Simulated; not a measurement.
# Ga2H2Sr, a composed functional: a self-consistent calculation at fixed positions

Program: an electronic-structure code (development build), plane waves with its own PAW datasets. The cell is strained, with displaced atoms. It was generated, and needn't be a real material.

## Input

Lengths are in Å, energies in eV and positions fractional. Keys for the starting density, mixing and convergence are left out.

```yaml
crystal:
  lattice:
    - [2.16146, 3.630468, 0.199846]
    - [-2.176123, 3.638934, 0.043037]
    - [0.167724, 0.149989, 4.728858]
  atoms:
    - { symbol: Ga, position: [0.327486, 0.347808, 0.490608] }
    - { symbol: Ga, position: [0.663257, 0.680536, 0.521132] }
    - { symbol: H, position: [0.335454, 0.338704, 0.124743] }
    - { symbol: H, position: [0.672377, 0.659235, 0.922256] }
    - { symbol: Sr, position: [0.97757, 0.99889, 0.001984] }
kpoints:
  mp_grid: { grid: [3, 3, 3], shift: [0, 0, 0] }
magnetization:
  spin_polarized: false
scf:
  occupations: { method: methfessel_paxton, width: 0.0504 }
hamiltonian:
  pseudopotentials: { kind: paw }
  xc:
    exchange: pbe
    correlation: pbe
    exx: { coeff: 0.102, omega: 0.291 }
basis:
  ecutwfc: 420
```

## Result

The hybrid ran on the mesh above. Its free energy and density were then corrected to a 5×5×4 mesh, by adding the change that a PBE run showed between the two meshes.

- Free energy: -11145.1387 eV per cell, -2229.0277 eV per atom (its zero depends on the PAW datasets)
- Valence electrons: 38
- k-points at the start of the run: 14
- Spin: not polarised

Electrons near each atom are the smooth valence density's integral over a sphere (radii in Å: Ga 1.40, H 0.66, Sr 1.40). The spheres may overlap, only waves up to 11 Å⁻¹ are summed, and the values aren't ionic charges.

| Atom | Electrons |
|---|---|
| Ga 1 | 12.35 |
| Ga 2 | 12.26 |
| H 3 | 0.67 |
| H 4 | 0.65 |
| Sr 5 | 8.06 |

Long-wave Fourier components of the smooth valence density, as its integral over the cell times exp(-iG·r), in electrons:

| h k l | d, Å | Re | Im |
|---|---|---|---|
| 0 0 1 | 4.712 | -13.6 | 0.53 |
| 0 1 0 | 3.730 | -5.21 | 0.94 |
| 1 0 0 | 3.706 | -5.08 | 0.54 |
| 1 1 0 | 3.629 | -5.28 | 1.46 |
| 1 0 1 | 3.057 | 10.9 | 0.80 |
| 1 1 1 | 2.970 | 15.3 | -0.46 |
| 0 1 -1 | 2.966 | 15.2 | -0.44 |
| 0 1 1 | 2.885 | 10.4 | -0.76 |
| 1 1 -1 | 2.788 | 10.2 | 0.33 |
| 1 0 -1 | 2.787 | 14.3 | 1.33 |
| 0 0 2 | 2.356 | 19.0 | -1.33 |
| 1 -1 0 | 2.165 | 18.3 | 2.05 |
| 1 2 0 | 2.119 | 17.8 | -1.75 |
| 2 1 0 | 2.105 | 17.8 | 0.24 |

This state isn't known to be the ground state.
